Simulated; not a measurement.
# P2Eu2Au2, r2SCAN +U with spin-orbit coupling: a self-consistent calculation at fixed positions

Program: an electronic-structure code (development build), plane waves with its own PAW datasets. The cell is strained, with displaced atoms. It was generated, and needn't be a real material.

## Input

Lengths are in Å, energies in eV and positions fractional. Keys for the starting density, mixing and convergence are left out.

```yaml
crystal:
  lattice:
    - [4.395774, 0.000682, 0.005424]
    - [-2.197296, 3.822937, -0.005478]
    - [0.010385, -0.006115, 8.436811]
  atoms:
    - { symbol: P, position: [0.309921, 0.666998, 0.245311] }
    - { symbol: P, position: [0.648658, 0.294691, 0.754483] }
    - { symbol: Eu, position: [0.959962, 0.961183, 0.987611], spin: 7, spin_axis: [-0.48913, -0.20976, 0.84661] }
    - { symbol: Eu, position: [0.024825, 0.016438, 0.504575], spin: 7, spin_axis: [-0.48913, -0.20976, 0.84661] }
    - { symbol: Au, position: [0.350252, 0.703667, 0.730893] }
    - { symbol: Au, position: [0.643538, 0.329677, 0.250358] }
kpoints:
  mp_grid: { grid: [5, 5, 2], shift: [0.5, 0.5, 0.0] }
magnetization:
  noncollinear: true
  spin_orbit: true
scf:
  occupations: { method: fermi_dirac }
hamiltonian:
  pseudopotentials: { kind: paw_fr }
  xc: r2scan
  hubbard:
    sites: [{ species: Eu, l: f, u_eff: 3.52 }]
    projectors: all-electron-ortho-atomic
basis:
  ecutwfc: 500
```

## Result

- Free energy: -45324.7324 eV per cell, -7554.1221 eV per atom (its zero depends on the PAW datasets)
- Energy extrapolated to zero smearing: -45324.7227 eV per cell
- Valence electrons: 82
- k-points at the start of the run: 50
- Spin: spinor wavefunctions
- Total spin moment of the cell: about (-6.8, -2.9, 11.8) μB

Electrons near each atom are the smooth valence density's integral over a sphere (radii in Å: P 1.39, Eu 1.40, Au 1.40). The spheres may overlap, only waves up to 11 Å⁻¹ are summed, and the values aren't ionic charges. The spin moments are the program's own, under a smooth weight round each atom that overlaps its neighbours', so an atom can show some of a neighbour's spin and they needn't add up to the total.

| Atom | Electrons | Spin moment (x, y, z), μB |
|---|---|---|
| P 1 | 4.51 | 0.02, 0.01, -0.04 |
| P 2 | 4.67 | 0.02, 0.01, -0.03 |
| Eu 3 | 14.80 | -3.20, -1.37, 5.54 |
| Eu 4 | 14.82 | -3.19, -1.37, 5.53 |
| Au 5 | 18.05 | 0.00, 0.00, -0.01 |
| Au 6 | 17.95 | 0.01, 0.00, -0.01 |

Eigenvalues of the Hubbard occupation matrices (spin and orbital together):

- Eu 3 4f: 0.00 0.00 0.00 0.00 0.00 0.00 0.00 0.99 0.99 0.99 1.00 1.00 1.00 1.00
- Eu 4 4f: 0.00 0.00 0.00 0.00 0.00 0.00 0.00 0.99 0.99 0.99 0.99 1.00 1.00 1.00

Long-wave Fourier components of the smooth valence density, as its integral over the cell times exp(-iG·r), in electrons:

| h k l | d, Å | Re | Im |
|---|---|---|---|
| 0 0 1 | 8.437 | -1.96 | 1.50 |
| 0 0 2 | 4.218 | -10.5 | -2.24 |
| 0 1 0 | 3.823 | 10.1 | 2.48 |
| 1 0 0 | 3.811 | 3.29 | 0.43 |
| 1 -1 0 | 3.810 | 6.03 | -2.32 |
| 0 1 -1 | 3.484 | 20.0 | -1.98 |
| 0 1 1 | 3.481 | -19.8 | 6.54 |
| 1 -1 1 | 3.476 | -17.9 | -2.13 |
| 1 0 1 | 3.475 | 17.2 | 6.75 |
| 1 0 -1 | 3.472 | -15.9 | 4.62 |
| 1 -1 -1 | 3.469 | 19.6 | 0.99 |
| 0 1 -2 | 2.835 | 25.4 | -0.78 |
| 1 -1 2 | 2.832 | 33.4 | 3.74 |
| 0 1 2 | 2.831 | 30.1 | 2.43 |

This state isn't known to be the ground state.
